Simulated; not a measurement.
# ErSe, r2SCAN50: a self-consistent calculation at fixed positions

Program: an electronic-structure code (development build), plane waves with its own PAW datasets. The cell is a known structure type with other elements put in, at an estimated volume. It was generated, and needn't be a real material.

## Input

Lengths are in Å, energies in eV and positions fractional. Keys for the starting density, mixing and convergence are left out.

```yaml
crystal:
  lattice:
    - [0.0, 2.73580811, 2.73580811]
    - [2.73580811, 0.0, 2.73580811]
    - [2.73580811, 2.73580811, 0.0]
  atoms:
    - { symbol: Er, position: [0.5, 0.5, 0.5], spin: 3.0 }
    - { symbol: Se, position: [0.0, 0.0, 0.0] }
kpoints:
  mp_grid: { grid: [3, 3, 3], shift: [0, 0, 0] }
magnetization:
  spin_polarized: true
scf:
  occupations: { method: fermi_dirac }
hamiltonian:
  pseudopotentials: { kind: paw }
  xc: r2scan50
basis:
  ecutwfc: 500
```

## Result

The hybrid ran on the mesh above. Its free energy and density were then corrected to a 6×6×6 mesh, by adding the change that an r2SCAN run showed between the two meshes.

- Free energy: -17572.1547 eV per cell, -8786.0774 eV per atom (its zero depends on the PAW datasets)
- Valence electrons: 38
- Spin: collinear
- Total spin moment of the cell: about 2.8 μB

Electrons near each atom are the smooth valence density's integral over a sphere (radii in Å: Er 1.40, Se 1.40). The spheres may overlap, only waves up to 11 Å⁻¹ are summed, and the values aren't ionic charges. The spin moments are the program's own, from other spheres that don't overlap.

| Atom | Electrons | Spin moment, μB |
|---|---|---|
| Er 1 | 19.94 | 2.93 |
| Se 2 | 15.49 | -0.04 |

Long-wave Fourier components of the smooth valence density, as its integral over the cell times exp(-iG·r), in electrons:

| h k l | d, Å | Re | Im |
|---|---|---|---|
| 0 0 1 | 3.159 | -3.54 | 0.00 |
| 0 1 0 | 3.159 | -3.51 | 0.00 |
| 1 0 0 | 3.159 | -3.51 | 0.00 |
| 1 1 1 | 3.159 | -3.49 | 0.00 |
| 0 1 1 | 2.736 | 23.6 | 0.00 |
| 1 0 1 | 2.736 | 23.6 | 0.00 |
| 1 1 0 | 2.736 | 23.7 | 0.00 |
| 0 1 -1 | 1.935 | 17.2 | 0.00 |
| 1 0 -1 | 1.935 | 17.2 | 0.00 |
| 1 1 2 | 1.935 | 17.2 | 0.00 |
| 1 2 1 | 1.935 | 17.2 | 0.00 |
| 1 -1 0 | 1.935 | 17.2 | 0.00 |
| 2 1 1 | 1.935 | 17.2 | 0.00 |
| 0 1 2 | 1.650 | -1.50 | 0.00 |

A later search on this cell and these settings reached a lower state, so the state above isn't the ground state. A hybrid can settle in a wrong state on a partly filled d or f shell, so these values are doubtful.
